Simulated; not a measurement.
# H2Br2MgC2, PBE: a self-consistent calculation at fixed positions

Program: an electronic-structure code (development build), plane waves with its own PAW datasets. The cell is a known structure type with other elements put in, at an estimated volume. It was generated, and needn't be a real material.

## Input

Lengths are in Å, energies in eV and positions fractional. Keys for the starting density, mixing and convergence are left out.

```yaml
crystal:
  lattice:
    - [3.326817, 0.0, 0.0]
    - [-1.663408, 2.881113, 0.0]
    - [0.0, 0.0, 35.362347]
  atoms:
    - { symbol: H, position: [0.66667, 0.33333, 0.38533] }
    - { symbol: Br, position: [0.66667, 0.33333, 0.41826] }
    - { symbol: Mg, position: [0.0, 0.0, 0.45852] }
    - { symbol: Br, position: [0.33333, 0.66667, 0.49822] }
    - { symbol: H, position: [0.33333, 0.66667, 0.53125] }
    - { symbol: C, position: [0.33333, 0.66667, 0.61751] }
    - { symbol: C, position: [0.66667, 0.33333, 0.6175] }
kpoints:
  mp_grid: { grid: [6, 6, 1], shift: [0.0, 0.0, 0.0] }
magnetization:
  spin_polarized: false
scf:
  occupations: { method: fermi_dirac }
  lower_state_search: "off"
hamiltonian:
  pseudopotentials: { kind: paw }
  xc: pbe
basis:
  ecutwfc: 420
```

## Result

- Free energy: -8006.9338 eV per cell, -1143.8477 eV per atom (its zero depends on the PAW datasets)
- Energy extrapolated to zero smearing: -8006.8844 eV per cell
- Valence electrons: 34
- k-points at the start of the run: 7
- Spin: not polarised

Electrons near each atom are the smooth valence density's integral over a sphere (radii in Å: H 0.66, Br 1.40, Mg 1.40, C 1.06). The spheres may overlap, only waves up to 11 Å⁻¹ are summed, and the values aren't ionic charges.

| Atom | Electrons |
|---|---|
| H 1 | 1.05 |
| Br 2 | 6.84 |
| Mg 3 | 9.89 |
| Br 4 | 6.82 |
| H 5 | 1.02 |
| C 6 | 3.20 |
| C 7 | 3.20 |

Long-wave Fourier components of the smooth valence density, as its integral over the cell times exp(-iG·r), in electrons:

| h k l | d, Å | Re | Im |
|---|---|---|---|
| 0 0 1 | 35.362 | -30.2 | -1.12 |
| 0 0 2 | 17.681 | 20.6 | 3.61 |
| 0 0 3 | 11.787 | -9.21 | -7.71 |
| 0 0 4 | 8.841 | 0.52 | 12.2 |
| 0 0 5 | 7.072 | 3.05 | -15.0 |
| 0 0 6 | 5.894 | -1.88 | 14.6 |
| 0 0 7 | 5.052 | -1.46 | -10.8 |
| 0 0 8 | 4.420 | 3.95 | 5.07 |
| 0 0 9 | 3.929 | -3.75 | 0.28 |
| 0 0 10 | 3.536 | 0.96 | -3.40 |
| 0 0 11 | 3.215 | 2.87 | 3.70 |
| 0 0 12 | 2.947 | -5.81 | -2.06 |
| 0 1 0 | 2.881 | 1.61 | -0.04 |
| 1 0 0 | 2.881 | 1.61 | 0.04 |

This state isn't known to be the ground state.
